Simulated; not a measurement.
# Si, PBEsol: a self-consistent calculation at fixed positions

Program: an electronic-structure code (development build), plane waves with its own PAW datasets. The system is an isolated atom, molecule or cluster in a periodic box.

## Input

Lengths are in Å, energies in eV and positions fractional. Keys for the starting density, mixing and convergence are left out.

```yaml
crystal:
  lattice:
    - [9.334365, 0.0, 0.0]
    - [0.0, 10.113878, 0.0]
    - [0.0, 0.0, 8.914544]
  atoms:
    - { symbol: Si, position: [0.392782, 0.209544, 0.711444] }
kpoints:
  mp_grid: { grid: [1, 1, 1], shift: [0.0, 0.0, 0.0] }
magnetization:
  spin_polarized: false
scf:
  occupations: { method: fermi_dirac }
  lower_state_search: "off"
hamiltonian:
  pseudopotentials: { kind: paw }
  xc: pbesol
basis:
  ecutwfc: 420
```

## Result

- Free energy: -616.1164 eV per cell, -616.1164 eV per atom (its zero depends on the PAW datasets)
- Energy extrapolated to zero smearing: -615.9254 eV per cell
- Valence electrons: 4
- k-points at the start of the run: 1
- Spin: not polarised

Electrons near each atom are the smooth valence density's integral over a sphere (radii in Å: Si 1.40). The spheres may overlap, only waves up to 11 Å⁻¹ are summed, and the values aren't ionic charges.

| Atom | Electrons |
|---|---|
| Si 1 | 2.54 |

Long-wave Fourier components of the smooth valence density, as its integral over the cell times exp(-iG·r), in electrons:

| h k l | d, Å | Re | Im |
|---|---|---|---|
| 0 1 0 | 10.114 | 0.88 | -3.39 |
| 1 0 0 | 9.334 | -2.68 | -2.14 |
| 0 0 1 | 8.915 | -0.81 | 3.28 |
| 1 1 0 | 6.859 | -2.41 | 1.81 |
| 1 -1 0 | 6.859 | 1.23 | -2.75 |
| 0 1 1 | 6.688 | 2.61 | 1.42 |
| 0 1 -1 | 6.688 | -2.97 | -0.04 |
| 1 0 1 | 6.447 | 2.31 | -1.77 |
| 1 0 -1 | 6.447 | -1.22 | 2.64 |
| 1 1 1 | 5.436 | -1.00 | -2.36 |
| 1 1 -1 | 5.436 | 1.98 | 1.62 |
| 1 -1 1 | 5.436 | 2.02 | 1.58 |
| 1 -1 -1 | 5.436 | -2.53 | -0.45 |
| 0 2 0 | 5.057 | -2.09 | -1.16 |

This state isn't known to be the ground state.
